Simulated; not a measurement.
# V4O4Cl4, PBE +U: a self-consistent calculation at fixed positions

Program: an electronic-structure code (development build), plane waves with its own PAW datasets. The cell is a known structure type with other elements put in, at an estimated volume. It was generated, and needn't be a real material.

## Input

Lengths are in Å, energies in eV and positions fractional. Keys for the starting density, mixing and convergence are left out.

```yaml
crystal:
  lattice:
    - [3.63989007, 0.0, 0.0]
    - [0.0, 7.25967143, 0.0]
    - [0.0, 0.0, 7.7121436]
  atoms:
    - { symbol: V, position: [0.0, 0.25, 0.07], spin: 2.0 }
    - { symbol: V, position: [0.0, 0.75, 0.07], spin: 2.0 }
    - { symbol: V, position: [0.5, 0.0, 0.93], spin: -2.0 }
    - { symbol: V, position: [0.5, 0.5, 0.93], spin: -2.0 }
    - { symbol: O, position: [0.0, 0.0, 0.94] }
    - { symbol: O, position: [0.0, 0.5, 0.94] }
    - { symbol: O, position: [0.5, 0.25, 0.06] }
    - { symbol: O, position: [0.5, 0.75, 0.06] }
    - { symbol: Cl, position: [0.0, 0.0, 0.3] }
    - { symbol: Cl, position: [0.0, 0.5, 0.3] }
    - { symbol: Cl, position: [0.5, 0.25, 0.7] }
    - { symbol: Cl, position: [0.5, 0.75, 0.7] }
kpoints:
  mp_grid: { grid: [5, 3, 3], shift: [0.0, 0.5, 0.0] }
magnetization:
  spin_polarized: true
scf:
  occupations: { method: fermi_dirac }
hamiltonian:
  pseudopotentials: { kind: paw }
  xc: pbe
  hubbard:
    projectors: all-electron-ortho-atomic
    sites: [{ species: V, l: d, u_eff: 1.77 }]
basis:
  ecutwfc: 420
```

## Result

- Free energy: -18241.0492 eV per cell, -1520.0874 eV per atom (its zero depends on the PAW datasets)
- Energy extrapolated to zero smearing: -18240.9892 eV per cell
- Valence electrons: 104
- k-points at the start of the run: 12
- Spin: collinear
- Total spin moment of the cell: about 0.0 μB

Electrons near each atom are the smooth valence density's integral over a sphere (radii in Å: V 1.40, O 0.95, Cl 1.28). The spheres may overlap, only waves up to 11 Å⁻¹ are summed, and the values aren't ionic charges. The spin moments are the program's own, from other spheres that don't overlap.

| Atom | Electrons | Spin moment, μB |
|---|---|---|
| V 1 | 13.09 | 1.29 |
| V 2 | 13.09 | 1.29 |
| V 3 | 13.09 | -1.29 |
| V 4 | 13.09 | -1.29 |
| O 5 | 5.87 | 0.07 |
| O 6 | 5.87 | 0.07 |
| O 7 | 5.87 | -0.07 |
| O 8 | 5.87 | -0.07 |
| Cl 9 | 6.20 | -0.04 |
| Cl 10 | 6.20 | -0.04 |
| Cl 11 | 6.20 | 0.04 |
| Cl 12 | 6.20 | 0.04 |

Long-wave Fourier components of the smooth valence density, as its integral over the cell times exp(-iG·r), in electrons:

| h k l | d, Å | Re | Im |
|---|---|---|---|
| 0 0 1 | 7.712 | 56.3 | 0.00 |
| 0 0 2 | 3.856 | 23.9 | 0.00 |
| 1 0 1 | 3.292 | 0.00 | -22.9 |
| 1 0 -1 | 3.292 | 0.00 | 22.9 |
| 0 2 1 | 3.284 | 0.00 | 6.71 |
| 0 2 -1 | 3.284 | 0.00 | -6.71 |
| 1 0 2 | 2.647 | 0.00 | -5.65 |
| 1 0 -2 | 2.647 | 0.00 | 5.65 |
| 0 2 2 | 2.643 | 0.00 | 40.9 |
| 0 2 -2 | 2.643 | 0.00 | -40.9 |
| 0 0 3 | 2.571 | 22.8 | 0.00 |
| 1 2 0 | 2.570 | -2.59 | 0.00 |
| 1 -2 0 | 2.570 | -2.59 | 0.00 |
| 1 2 1 | 2.438 | -14.1 | 0.00 |

This state isn't known to be the ground state.
